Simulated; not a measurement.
# Hg4Se4Cl4Cu4, r2SCAN: a self-consistent calculation at fixed positions

Program: an electronic-structure code (development build), plane waves with its own PAW datasets. The cell is a known structure type with other elements put in, at an estimated volume. It was generated, and needn't be a real material.

## Input

Lengths are in Å, energies in eV and positions fractional. Keys for the starting density, mixing and convergence are left out.

```yaml
crystal:
  lattice:
    - [10.035887, 0.0, 0.0]
    - [0.0, 8.988753, 0.0]
    - [0.0, 0.0, 4.165396]
  atoms:
    - { symbol: Hg, position: [0.25, 0.7172, 0.5] }
    - { symbol: Hg, position: [0.75, 0.2828, 0.5] }
    - { symbol: Se, position: [0.0072, 0.7238, 0.5] }
    - { symbol: Se, position: [0.9928, 0.2762, 0.5] }
    - { symbol: Se, position: [0.5072, 0.2762, 0.5] }
    - { symbol: Se, position: [0.4928, 0.7238, 0.5] }
    - { symbol: Hg, position: [0.5, 0.5, 0.5] }
    - { symbol: Hg, position: [0.0, 0.5, 0.5] }
    - { symbol: Cl, position: [0.25, 0.0495, 0.0] }
    - { symbol: Cl, position: [0.75, 0.9505, 0.0] }
    - { symbol: Cl, position: [0.25, 0.4743, 0.0] }
    - { symbol: Cl, position: [0.75, 0.5257, 0.0] }
    - { symbol: Cu, position: [0.0825, 0.3032, 0.0] }
    - { symbol: Cu, position: [0.9175, 0.6968, 0.0] }
    - { symbol: Cu, position: [0.5825, 0.6968, 0.0] }
    - { symbol: Cu, position: [0.4175, 0.3032, 0.0] }
kpoints:
  mp_grid: { grid: [2, 2, 4], shift: [0.5, 0.0, 0.5] }
magnetization:
  spin_polarized: false
scf:
  occupations: { method: fermi_dirac }
  lower_state_search: "off"
hamiltonian:
  pseudopotentials: { kind: paw }
  xc: r2scan
total_charge: -1
basis:
  ecutwfc: 500
```

## Result

- Free energy: -108067.7825 eV per cell, -6754.2364 eV per atom (its zero depends on the PAW datasets)
- Energy extrapolated to zero smearing: -108067.6954 eV per cell
- Valence electrons: 249
- k-points at the start of the run: 4
- Spin: not polarised

Electrons near each atom are the smooth valence density's integral over a sphere (radii in Å: Hg 1.40, Se 1.40, Cl 1.28, Cu 1.40). The spheres may overlap, only waves up to 11 Å⁻¹ are summed, and the values aren't ionic charges.

| Atom | Electrons |
|---|---|
| Hg 1 | 18.73 |
| Hg 2 | 18.73 |
| Se 3 | 16.15 |
| Se 4 | 16.15 |
| Se 5 | 16.15 |
| Se 6 | 16.15 |
| Hg 7 | 19.74 |
| Hg 8 | 19.74 |
| Cl 9 | 6.15 |
| Cl 10 | 6.15 |
| Cl 11 | 6.36 |
| Cl 12 | 6.36 |
| Cu 13 | 18.75 |
| Cu 14 | 18.75 |
| Cu 15 | 18.75 |
| Cu 16 | 18.75 |

Long-wave Fourier components of the smooth valence density, as its integral over the cell times exp(-iG·r), in electrons:

| h k l | d, Å | Re | Im |
|---|---|---|---|
| 0 1 0 | 8.989 | -79.3 | 0.00 |
| 1 1 0 | 6.696 | -1.47 | 0.00 |
| 1 -1 0 | 6.696 | 1.47 | 0.00 |
| 2 0 0 | 5.018 | 67.1 | 0.00 |
| 0 2 0 | 4.494 | -81.2 | 0.00 |
| 2 1 0 | 4.381 | -44.6 | 0.00 |
| 2 -1 0 | 4.381 | -44.6 | 0.00 |
| 0 0 1 | 4.165 | -27.8 | 0.00 |
| 1 2 0 | 4.102 | 4.20 | 0.00 |
| 1 -2 0 | 4.102 | -4.20 | 0.00 |
| 0 1 1 | 3.779 | 22.2 | 0.00 |
| 0 1 -1 | 3.779 | 22.2 | 0.00 |
| 1 1 1 | 3.537 | -62.8 | 0.00 |
| 1 1 -1 | 3.537 | -62.8 | 0.00 |

This state isn't known to be the ground state.
